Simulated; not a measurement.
# Mg2F6P2, a composed functional: a self-consistent calculation at fixed positions

Program: an electronic-structure code (development build), plane waves with its own PAW datasets. The cell is a known structure type with other elements put in, at an estimated volume. It was generated, and needn't be a real material.

## Input

Lengths are in Å, energies in eV and positions fractional. Keys for the starting density, mixing and convergence are left out.

```yaml
crystal:
  lattice:
    - [5.429915, 0.0, 0.0]
    - [-2.714958, 4.702448, 0.0]
    - [0.0, -3.134962, 5.707457]
  atoms:
    - { symbol: Mg, position: [0.16788, 0.33576, 0.50364] }
    - { symbol: Mg, position: [0.83212, 0.66424, 0.49636] }
    - { symbol: F, position: [0.41104, 0.15724, 0.24522] }
    - { symbol: F, position: [0.08798, 0.49902, 0.24522] }
    - { symbol: F, position: [0.7462, 0.83418, 0.24522] }
    - { symbol: F, position: [0.58896, 0.84276, 0.75478] }
    - { symbol: F, position: [0.91202, 0.50098, 0.75478] }
    - { symbol: F, position: [0.2538, 0.16582, 0.75478] }
    - { symbol: P, position: [0.44516, 0.89032, 0.33548] }
    - { symbol: P, position: [0.55484, 0.10968, 0.66452] }
kpoints:
  mp_grid: { grid: [2, 3, 2], shift: [0, 0, 0] }
magnetization:
  spin_polarized: false
scf:
  occupations: { method: fermi_dirac }
hamiltonian:
  pseudopotentials: { kind: paw }
  xc:
    exchange: hjs_pbesol
    correlation: pbesol
    exx: { coeff: 0.312, omega: 0.187 }
basis:
  ecutwfc: 420
```

## Result

The hybrid ran on the mesh above. Its free energy and density were then corrected to a 4×5×3 mesh, by adding the change that a PBEsol run showed between the two meshes.

- Free energy: -10141.5168 eV per cell, -1014.1517 eV per atom (its zero depends on the PAW datasets)
- Valence electrons: 72
- k-points at the start of the run: 8
- Spin: not polarised

Electrons near each atom are the smooth valence density's integral over a sphere (radii in Å: Mg 1.40, F 0.96, P 1.39). The spheres may overlap, only waves up to 11 Å⁻¹ are summed, and the values aren't ionic charges.

| Atom | Electrons |
|---|---|
| Mg 1 | 8.70 |
| Mg 2 | 8.70 |
| F 3 | 6.74 |
| F 4 | 6.74 |
| F 5 | 6.75 |
| F 6 | 6.74 |
| F 7 | 6.74 |
| F 8 | 6.75 |
| P 9 | 5.70 |
| P 10 | 5.70 |

Long-wave Fourier components of the smooth valence density, as its integral over the cell times exp(-iG·r), in electrons:

| h k l | d, Å | Re | Im |
|---|---|---|---|
| 0 0 1 | 5.707 | -19.8 | 0.00 |
| 0 1 -1 | 4.535 | 1.97 | 0.00 |
| 1 0 0 | 4.535 | 1.99 | 0.00 |
| 1 -1 0 | 4.535 | 2.00 | 0.00 |
| 0 1 0 | 4.122 | -2.94 | 0.00 |
| 1 0 -1 | 4.122 | -2.96 | 0.00 |
| 1 -1 1 | 4.122 | -2.96 | 0.00 |
| 1 0 1 | 3.166 | -6.21 | 0.00 |
| 1 -1 -1 | 3.166 | -6.21 | 0.00 |
| 0 1 -2 | 3.166 | -6.20 | 0.00 |
| 0 0 2 | 2.854 | -18.7 | 0.00 |
| 0 1 1 | 2.768 | 7.35 | 0.00 |
| 1 0 -2 | 2.768 | 7.35 | 0.00 |
| 1 -1 2 | 2.768 | 7.36 | 0.00 |

This state isn't known to be the ground state.
